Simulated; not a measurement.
# NdS2Rb, r2SCAN: a self-consistent calculation at fixed positions

Program: an electronic-structure code (development build), plane waves with its own PAW datasets. The cell is strained, with displaced atoms. It was generated, and needn't be a real material.

## Input

Lengths are in Å, energies in eV and positions fractional. Keys for the starting density, mixing and convergence are left out.

```yaml
crystal:
  lattice:
    - [1.98369, 3.605706, 0.008814]
    - [-2.087592, 3.665693, -0.018244]
    - [-2.003723, 1.231984, 7.69282]
  atoms:
    - { symbol: Nd, position: [0.52039, 0.988299, 0.511791] }
    - { symbol: S, position: [0.246816, 0.515765, 0.697528] }
    - { symbol: S, position: [0.77121, 0.45168, 0.302299] }
    - { symbol: Rb, position: [0.984248, 0.979681, 0.002698] }
kpoints:
  mp_grid: { grid: [5, 5, 3], shift: [0.0, 0.5, 0.5] }
magnetization:
  spin_polarized: false
scf:
  occupations: { method: gaussian, width: 0.0496 }
  lower_state_search: standard
hamiltonian:
  pseudopotentials: { kind: paw }
  xc: r2scan
basis:
  ecutwfc: 500
```

## Result

- Free energy: -12440.1008 eV per cell, -3110.0252 eV per atom (its zero depends on the PAW datasets)
- Energy extrapolated to zero smearing: -12440.0945 eV per cell
- Valence electrons: 35
- k-points at the start of the run: 38
- Spin: not polarised

Electrons near each atom are the smooth valence density's integral over a sphere (radii in Å: Nd 1.40, S 1.32, Rb 1.40). The spheres may overlap, only waves up to 11 Å⁻¹ are summed, and the values aren't ionic charges.

| Atom | Electrons |
|---|---|
| Nd 1 | 11.47 |
| S 2 | 5.42 |
| S 3 | 5.36 |
| Rb 4 | 7.48 |

Long-wave Fourier components of the smooth valence density, as its integral over the cell times exp(-iG·r), in electrons:

| h k l | d, Å | Re | Im |
|---|---|---|---|
| 0 0 1 | 7.707 | -7.88 | 0.73 |
| 0 0 2 | 3.854 | 7.70 | -1.44 |
| 1 1 0 | 3.592 | -2.03 | 1.63 |
| 0 1 1 | 3.546 | -1.89 | 0.66 |
| 1 0 0 | 3.474 | -2.13 | 1.43 |
| 1 1 1 | 3.465 | 5.83 | -0.27 |
| 0 1 0 | 3.446 | 5.95 | 0.51 |
| 1 0 -1 | 3.348 | 5.93 | 0.50 |
| 1 1 -1 | 3.080 | 16.0 | 1.41 |
| 0 1 2 | 3.036 | 15.8 | 0.42 |
| 1 0 1 | 3.013 | 15.6 | -1.25 |
| 0 1 -1 | 2.856 | 0.25 | -0.08 |
| 1 1 2 | 2.854 | 0.32 | 2.12 |
| 1 0 -2 | 2.781 | 0.34 | 0.24 |

This state isn't known to be the ground state.
